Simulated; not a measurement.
# Pd2LaAl3, r2SCAN: a self-consistent calculation at fixed positions

Program: an electronic-structure code (development build), plane waves with its own PAW datasets. The cell is strained, with displaced atoms. It was generated, and needn't be a real material.

## Input

Lengths are in Å, energies in eV and positions fractional. Keys for the starting density, mixing and convergence are left out.

```yaml
crystal:
  lattice:
    - [5.443049, 0.007458, -0.013544]
    - [-2.715065, 4.723032, 0.01434]
    - [-0.010393, 0.006706, 4.189053]
  atoms:
    - { symbol: Pd, position: [0.330232, 0.693086, 0.021838] }
    - { symbol: Pd, position: [0.66341, 0.327089, 0.938028] }
    - { symbol: La, position: [0.023389, 0.066615, 0.001088] }
    - { symbol: Al, position: [0.493641, 0.984796, 0.472877] }
    - { symbol: Al, position: [0.44965, 0.479463, 0.504585] }
    - { symbol: Al, position: [0.937035, 0.449716, 0.465046] }
kpoints:
  mp_grid: { grid: [4, 4, 4], shift: [0.5, 0.5, 0.0] }
magnetization:
  spin_polarized: false
scf:
  occupations: { method: fermi_dirac }
  lower_state_search: "off"
hamiltonian:
  pseudopotentials: { kind: paw }
  xc: r2scan
basis:
  ecutwfc: 500
```

## Result

- Free energy: -21861.4578 eV per cell, -3643.5763 eV per atom (its zero depends on the PAW datasets)
- Energy extrapolated to zero smearing: -21861.4150 eV per cell
- Valence electrons: 56
- k-points at the start of the run: 32
- Spin: not polarised

Electrons near each atom are the smooth valence density's integral over a sphere (radii in Å: Pd 1.40, La 1.40, Al 1.40). The spheres may overlap, only waves up to 11 Å⁻¹ are summed, and the values aren't ionic charges.

| Atom | Electrons |
|---|---|
| Pd 1 | 17.56 |
| Pd 2 | 17.62 |
| La 3 | 8.29 |
| Al 4 | 2.46 |
| Al 5 | 2.34 |
| Al 6 | 2.45 |

Long-wave Fourier components of the smooth valence density, as the integral over the cell of the density times exp(-iG·r), in electrons:

| h k l | d, Å | Re | Im |
|---|---|---|---|
| 0 1 0 | 4.727 | -7.33 | -2.70 |
| 1 0 0 | 4.723 | -9.70 | -1.28 |
| 1 -1 0 | 4.711 | -12.4 | 0.74 |
| 0 0 1 | 4.189 | 29.8 | 2.95 |
| 0 1 1 | 3.140 | 0.71 | -1.72 |
| 1 -1 -1 | 3.140 | -14.1 | 1.58 |
| 1 0 -1 | 3.138 | -1.31 | 0.08 |
| 0 1 -1 | 3.130 | -10.5 | 1.47 |
| 1 0 1 | 3.130 | -12.1 | -3.19 |
| 1 -1 1 | 3.121 | -3.60 | -0.51 |
| 1 1 0 | 2.730 | 23.9 | -2.86 |
| 1 -2 0 | 2.724 | 23.0 | 5.11 |
| 2 -1 0 | 2.721 | 24.2 | 2.26 |
| 0 2 0 | 2.363 | -10.6 | -0.18 |

This state isn't known to be the ground state.
